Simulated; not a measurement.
# Cr4B4, PBE: a self-consistent calculation at fixed positions

Program: an electronic-structure code (development build), plane waves with its own PAW datasets. The cell is strained, with displaced atoms. It was generated, and needn't be a real material.

## Input

Lengths are in Å, energies in eV and positions fractional. Keys for the starting density, mixing and convergence are left out.

```yaml
crystal:
  lattice:
    - [3.028992, -0.004062, 0.031428]
    - [1.519871, -3.93733, 0.074226]
    - [-0.062073, 0.087328, -5.925388]
  atoms:
    - { symbol: Cr, position: [0.097492, 0.709463, 0.376941] }
    - { symbol: Cr, position: [0.157462, 0.718554, 0.876707] }
    - { symbol: Cr, position: [0.872597, 0.312806, 0.142281] }
    - { symbol: Cr, position: [0.887337, 0.25725, 0.612144] }
    - { symbol: B, position: [0.419535, 0.104257, 0.378408] }
    - { symbol: B, position: [0.373205, 0.129703, 0.867371] }
    - { symbol: B, position: [0.631024, 0.825016, 0.130463] }
    - { symbol: B, position: [0.527786, 0.921328, 0.647062] }
kpoints:
  mp_grid: { grid: [6, 5, 3], shift: [0.5, 0.0, 0.5] }
magnetization:
  spin_polarized: false
scf:
  occupations: { method: cold, width: 0.0811 }
  lower_state_search: "off"
hamiltonian:
  pseudopotentials: { kind: paw }
  xc: pbe
basis:
  ecutwfc: 420
```

## Result

- Free energy: -14136.6210 eV per cell, -1767.0776 eV per atom (its zero depends on the PAW datasets)
- Energy extrapolated to zero smearing: -14136.6198 eV per cell
- Valence electrons: 68
- k-points at the start of the run: 45
- Spin: not polarised

Electrons near each atom are the smooth valence density's integral over a sphere (radii in Å: Cr 1.40, B 1.15). The spheres may overlap, only waves up to 11 Å⁻¹ are summed, and the values aren't ionic charges.

| Atom | Electrons |
|---|---|
| Cr 1 | 14.17 |
| Cr 2 | 14.05 |
| Cr 3 | 14.05 |
| Cr 4 | 14.33 |
| B 5 | 3.47 |
| B 6 | 3.51 |
| B 7 | 3.38 |
| B 8 | 3.73 |

Long-wave Fourier components of the smooth valence density, as its integral over the cell times exp(-iG·r), in electrons:

| h k l | d, Å | Re | Im |
|---|---|---|---|
| 0 0 1 | 5.923 | -1.64 | -1.34 |
| 0 1 0 | 3.934 | -4.16 | 0.34 |
| 0 1 -1 | 3.322 | -2.11 | -1.32 |
| 0 1 1 | 3.233 | -2.41 | 6.01 |
| 0 0 2 | 2.961 | -0.69 | 0.39 |
| 1 1 0 | 2.829 | 13.6 | -1.22 |
| 1 0 0 | 2.824 | 21.4 | -0.79 |
| 1 1 -1 | 2.583 | 0.45 | -4.09 |
| 1 0 -1 | 2.558 | -5.86 | 0.61 |
| 1 0 1 | 2.541 | 0.91 | -3.91 |
| 1 1 1 | 2.523 | 0.12 | 1.44 |
| 0 1 -2 | 2.400 | 27.9 | 0.54 |
| 0 1 2 | 2.333 | -26.9 | 0.44 |
| 1 1 -2 | 2.077 | 23.6 | 0.40 |

This state isn't known to be the ground state.
